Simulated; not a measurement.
# Gd4Ge2S10, PBE: a self-consistent calculation at fixed positions

Program: an electronic-structure code (development build), plane waves with its own PAW datasets. The cell is a known structure type with other elements put in, then strained and with its atoms displaced. It was generated, and needn't be a real material.

## Input

Lengths are in Å, energies in eV and positions fractional. Keys for the starting density, mixing and convergence are left out.

```yaml
crystal:
  lattice:
    - [7.541872, 0.125662, -0.031253]
    - [0.183464, 11.271087, 0.140575]
    - [-0.015446, 0.047585, 3.65604]
  atoms:
    - { symbol: Gd, position: [0.428849, 0.181644, 0.545635] }
    - { symbol: Gd, position: [0.587723, 0.834394, 0.524989] }
    - { symbol: Gd, position: [0.952261, 0.343852, 0.539533] }
    - { symbol: Gd, position: [0.025537, 0.682054, 0.458583] }
    - { symbol: Ge, position: [0.057786, 0.998237, 0.002445] }
    - { symbol: Ge, position: [0.470408, 0.499861, 0.909589] }
    - { symbol: S, position: [0.854586, 0.116021, 0.519607] }
    - { symbol: S, position: [0.130308, 0.886685, 0.564771] }
    - { symbol: S, position: [0.37376, 0.430976, 0.498555] }
    - { symbol: S, position: [0.67974, 0.597051, 0.563158] }
    - { symbol: S, position: [0.136982, 0.184926, 0.051556] }
    - { symbol: S, position: [0.817609, 0.83476, 0.006238] }
    - { symbol: S, position: [0.684095, 0.291562, 0.032231] }
    - { symbol: S, position: [0.317127, 0.697365, 0.021228] }
    - { symbol: S, position: [0.492034, 0.99593, 0.971597] }
    - { symbol: S, position: [0.98035, 0.503915, 0.953284] }
kpoints:
  mp_grid: { grid: [3, 2, 5], shift: [0.5, 0.0, 0.5] }
magnetization:
  spin_polarized: false
scf:
  occupations: { method: fermi_dirac }
  lower_state_search: "off"
hamiltonian:
  pseudopotentials: { kind: paw }
  xc: pbe
basis:
  ecutwfc: 420
```

## Result

- Free energy: -54925.4309 eV per cell, -3432.8394 eV per atom (its zero depends on the PAW datasets)
- Energy extrapolated to zero smearing: -54923.8841 eV per cell
- Valence electrons: 160
- k-points at the start of the run: 16
- Spin: not polarised

Electrons near each atom are the smooth valence density's integral over a sphere (radii in Å: Gd 1.40, Ge 1.40, S 1.32). The spheres may overlap, only waves up to 11 Å⁻¹ are summed, and the values aren't ionic charges.

| Atom | Electrons |
|---|---|
| Gd 1 | 15.84 |
| Gd 2 | 16.02 |
| Gd 3 | 16.02 |
| Gd 4 | 15.97 |
| Ge 5 | 13.21 |
| Ge 6 | 13.57 |
| S 7 | 5.21 |
| S 8 | 5.55 |
| S 9 | 5.85 |
| S 10 | 5.34 |
| S 11 | 5.47 |
| S 12 | 5.52 |
| S 13 | 5.28 |
| S 14 | 5.29 |
| S 15 | 5.42 |
| S 16 | 5.50 |

Long-wave Fourier components of the smooth valence density, as its integral over the cell times exp(-iG·r), in electrons:

| h k l | d, Å | Re | Im |
|---|---|---|---|
| 0 1 0 | 11.264 | -0.27 | 1.36 |
| 1 0 0 | 7.539 | 4.57 | -0.60 |
| 1 1 0 | 6.363 | -4.42 | -0.08 |
| 1 -1 0 | 6.171 | 4.95 | -4.57 |
| 0 2 0 | 5.632 | -6.12 | 3.81 |
| 1 2 0 | 4.585 | -16.4 | -6.01 |
| 1 -2 0 | 4.442 | 11.3 | -6.60 |
| 2 0 0 | 3.769 | 49.3 | -0.33 |
| 0 3 0 | 3.755 | -5.68 | 0.51 |
| 0 0 1 | 3.655 | -20.7 | 13.2 |
| 2 1 0 | 3.611 | 19.0 | -18.2 |
| 2 -1 0 | 3.539 | -29.2 | -14.0 |
| 0 1 1 | 3.503 | 8.25 | -4.63 |
| 0 1 -1 | 3.451 | -0.26 | 3.43 |

This state isn't known to be the ground state.
